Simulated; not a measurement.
# Mg4Ni4Ge4, PBE: a self-consistent calculation at fixed positions

Program: an electronic-structure code (development build), plane waves with its own PAW datasets. The cell is strained, with displaced atoms. It was generated, and needn't be a real material.

## Input

Lengths are in Å, energies in eV and positions fractional. Keys for the starting density, mixing and convergence are left out.

```yaml
crystal:
  lattice:
    - [6.385977, -0.001983, 0.010654]
    - [-0.001247, 4.011638, 0.058561]
    - [0.011425, 0.099855, 6.885835]
  atoms:
    - { symbol: Mg, position: [0.967629, 0.219282, 0.693129] }
    - { symbol: Mg, position: [0.473227, 0.755993, 0.187378] }
    - { symbol: Mg, position: [0.517683, 0.217768, 0.808732] }
    - { symbol: Mg, position: [0.974511, 0.758701, 0.326582] }
    - { symbol: Ni, position: [0.354617, 0.253277, 0.424639] }
    - { symbol: Ni, position: [0.167794, 0.826335, 0.977504] }
    - { symbol: Ni, position: [0.834273, 0.187705, 0.066851] }
    - { symbol: Ni, position: [0.642174, 0.724974, 0.575108] }
    - { symbol: Ge, position: [0.195963, 0.219032, 0.130997] }
    - { symbol: Ge, position: [0.280712, 0.725117, 0.638839] }
    - { symbol: Ge, position: [0.727618, 0.260665, 0.412299] }
    - { symbol: Ge, position: [0.78387, 0.760007, 0.856747] }
kpoints:
  mp_grid: { grid: [3, 5, 3], shift: [0.0, 0.5, 0.0] }
magnetization:
  spin_polarized: false
scf:
  occupations: { method: fermi_dirac }
  lower_state_search: "off"
hamiltonian:
  pseudopotentials: { kind: paw }
  xc: pbe
basis:
  ecutwfc: 420
```

## Result

- Free energy: -48235.4921 eV per cell, -4019.6243 eV per atom (its zero depends on the PAW datasets)
- Energy extrapolated to zero smearing: -48235.4098 eV per cell
- Valence electrons: 168
- k-points at the start of the run: 23
- Spin: not polarised

Electrons near each atom are the smooth valence density's integral over a sphere (radii in Å: Mg 1.40, Ni 1.38, Ge 1.40). The spheres may overlap, only waves up to 11 Å⁻¹ are summed, and the values aren't ionic charges.

| Atom | Electrons |
|---|---|
| Mg 1 | 9.21 |
| Mg 2 | 9.13 |
| Mg 3 | 9.19 |
| Mg 4 | 9.19 |
| Ni 5 | 17.81 |
| Ni 6 | 18.25 |
| Ni 7 | 17.85 |
| Ni 8 | 18.15 |
| Ge 9 | 13.81 |
| Ge 10 | 13.09 |
| Ge 11 | 13.37 |
| Ge 12 | 13.41 |

Long-wave Fourier components of the smooth valence density, as its integral over the cell times exp(-iG·r), in electrons:

| h k l | d, Å | Re | Im |
|---|---|---|---|
| 0 0 1 | 6.884 | -1.02 | -0.27 |
| 1 0 0 | 6.386 | -1.45 | 2.99 |
| 1 0 1 | 4.689 | 18.2 | -9.18 |
| 1 0 -1 | 4.674 | 35.5 | -1.48 |
| 0 1 0 | 4.010 | 14.5 | -0.40 |
| 0 1 1 | 3.510 | -4.63 | -0.15 |
| 0 0 2 | 3.442 | 19.4 | -6.97 |
| 0 1 -1 | 3.422 | 39.3 | 3.67 |
| 1 -1 0 | 3.397 | 5.81 | -0.29 |
| 1 1 0 | 3.395 | 12.0 | -4.64 |
| 2 0 0 | 3.193 | -29.0 | 4.94 |
| 1 1 1 | 3.077 | 19.2 | -3.12 |
| 1 -1 -1 | 3.075 | -8.58 | 1.26 |
| 1 0 2 | 3.034 | -7.09 | -2.89 |

This state isn't known to be the ground state.
